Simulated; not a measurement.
# F3KOs, BLYP +U: a self-consistent calculation at fixed positions

Program: an electronic-structure code (development build), plane waves with its own PAW datasets. The cell is a known structure type with other elements put in, then strained and with its atoms displaced. It was generated, and needn't be a real material.

## Input

Lengths are in Å, energies in eV and positions fractional. Keys for the starting density, mixing and convergence are left out.

```yaml
crystal:
  lattice:
    - [4.066544, -0.051773, 0.020915]
    - [-0.051773, 4.048038, 0.016254]
    - [0.020915, 0.016254, 4.075182]
  atoms:
    - { symbol: F, position: [0.463781, 0.984799, 0.968913] }
    - { symbol: F, position: [0.97135, 0.460526, 0.992405] }
    - { symbol: F, position: [0.999849, 0.93762, 0.507694] }
    - { symbol: K, position: [0.463481, 0.52766, 0.550855] }
    - { symbol: Os, position: [0.003778, 0.962396, 0.989624] }
kpoints:
  mp_grid: { grid: [5, 5, 5], shift: [0.0, 0.0, 0.5] }
magnetization:
  spin_polarized: true
  magnetic_field: -18.94
scf:
  occupations: { method: fermi_dirac }
hamiltonian:
  pseudopotentials: { kind: paw }
  xc: blyp
  hubbard:
    projectors: all-electron-ortho-atomic
    sites: [{ species: Os, l: d, u_eff: 1.63 }]
basis:
  ecutwfc: 420
```

## Result

- Free energy: -15382.2930 eV per cell, -3076.4586 eV per atom (its zero depends on the PAW datasets)
- Energy extrapolated to zero smearing: -15382.2925 eV per cell
- Valence electrons: 46
- k-points at the start of the run: 63
- Spin: collinear, with every site's spin moment under 0.01 μB

Electrons near each atom are the smooth valence density's integral over a sphere (radii in Å: F 0.96, K 1.40, Os 1.40). The spheres may overlap, only waves up to 11 Å⁻¹ are summed, and the values aren't ionic charges.

| Atom | Electrons |
|---|---|
| F 1 | 6.84 |
| F 2 | 6.80 |
| F 3 | 6.81 |
| K 4 | 7.89 |
| Os 5 | 15.33 |

Eigenvalues of the Hubbard occupation matrices (spin up; spin down):

- Os 5 5d: 0.20 0.21 0.99 0.99 0.99; 0.20 0.21 0.99 0.99 0.99

Long-wave Fourier components of the smooth valence density, as its integral over the cell times exp(-iG·r), in electrons:

| h k l | d, Å | Re | Im |
|---|---|---|---|
| 0 0 1 | 4.075 | 11.6 | 4.52 |
| 1 0 0 | 4.065 | 11.6 | -1.97 |
| 0 1 0 | 4.047 | 10.8 | 5.22 |
| 1 -1 0 | 2.905 | 7.32 | -2.75 |
| 1 0 1 | 2.893 | 8.63 | -0.82 |
| 0 1 1 | 2.883 | 7.64 | -1.54 |
| 1 0 -1 | 2.863 | 7.41 | 2.04 |
| 0 1 -1 | 2.860 | 8.60 | -1.69 |
| 1 1 0 | 2.832 | 8.22 | 0.23 |
| 1 -1 1 | 2.368 | -10.4 | -1.11 |
| 1 -1 -1 | 2.364 | -10.1 | -2.39 |
| 1 1 1 | 2.340 | -9.63 | -3.14 |
| 1 1 -1 | 2.312 | -9.82 | -4.66 |
| 0 0 2 | 2.038 | 19.5 | 0.41 |

This state isn't known to be the ground state.
